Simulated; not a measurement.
# Cu2S4SnCo, revPBE: a self-consistent calculation at fixed positions

Program: an electronic-structure code (development build), plane waves with its own PAW datasets. The cell is a known structure type with other elements put in, then strained and with its atoms displaced. It was generated, and needn't be a real material.

## Input

Lengths are in Å, energies in eV and positions fractional. Keys for the starting density, mixing and convergence are left out.

```yaml
crystal:
  lattice:
    - [5.31327, 0.026314, -0.041886]
    - [0.026314, 5.168316, 0.114927]
    - [-0.041886, 0.114927, 5.43057]
  atoms:
    - { symbol: Cu, position: [0.009685, 0.506392, 0.497419] }
    - { symbol: Cu, position: [0.493989, 0.005404, 0.488212] }
    - { symbol: S, position: [0.248832, 0.244061, 0.26844] }
    - { symbol: S, position: [0.261821, 0.725875, 0.730308] }
    - { symbol: S, position: [0.778983, 0.734034, 0.264786] }
    - { symbol: S, position: [0.751665, 0.269762, 0.753971] }
    - { symbol: Sn, position: [0.973584, 0.004349, 0.01529] }
    - { symbol: Co, position: [0.519801, 0.474518, 0.98178] }
kpoints:
  mp_grid: { grid: [4, 4, 4], shift: [0.5, 0.5, 0.5] }
magnetization:
  spin_polarized: false
scf:
  occupations: { method: fermi_dirac, width: 0.0978 }
  lower_state_search: "off"
hamiltonian:
  pseudopotentials: { kind: paw }
  xc: revpbe
basis:
  ecutwfc: 420
```

## Result

- Free energy: -28036.1023 eV per cell, -3504.5128 eV per atom (its zero depends on the PAW datasets)
- Energy extrapolated to zero smearing: -28035.9835 eV per cell
- Valence electrons: 93
- k-points at the start of the run: 32
- Spin: not polarised

Electrons near each atom are the smooth valence density's integral over a sphere (radii in Å: Cu 1.40, S 1.32, Sn 1.40, Co 1.39). The spheres may overlap, only waves up to 11 Å⁻¹ are summed, and the values aren't ionic charges.

| Atom | Electrons |
|---|---|
| Cu 1 | 19.15 |
| Cu 2 | 18.80 |
| S 3 | 5.60 |
| S 4 | 5.45 |
| S 5 | 5.73 |
| S 6 | 5.71 |
| Sn 7 | 12.65 |
| Co 8 | 16.76 |

Long-wave Fourier components of the smooth valence density, as its integral over the cell times exp(-iG·r), in electrons:

| h k l | d, Å | Re | Im |
|---|---|---|---|
| 0 0 1 | 5.426 | -9.43 | -0.87 |
| 1 0 0 | 5.313 | -3.42 | 1.95 |
| 0 1 0 | 5.165 | -5.30 | -2.63 |
| 1 0 -1 | 3.827 | -4.19 | 8.02 |
| 0 1 1 | 3.825 | -3.78 | -7.24 |
| 1 0 1 | 3.766 | -4.59 | 3.00 |
| 1 1 0 | 3.723 | -8.44 | 3.27 |
| 1 -1 0 | 3.684 | -9.06 | -3.57 |
| 0 1 -1 | 3.662 | -4.35 | 1.14 |
| 1 -1 -1 | 3.109 | 50.2 | 7.69 |
| 1 1 1 | 3.099 | 50.9 | 13.1 |
| 1 1 -1 | 3.041 | 49.7 | -12.6 |
| 1 -1 1 | 2.990 | 47.9 | -9.49 |
| 0 0 2 | 2.713 | 37.9 | 4.35 |

This state isn't known to be the ground state.
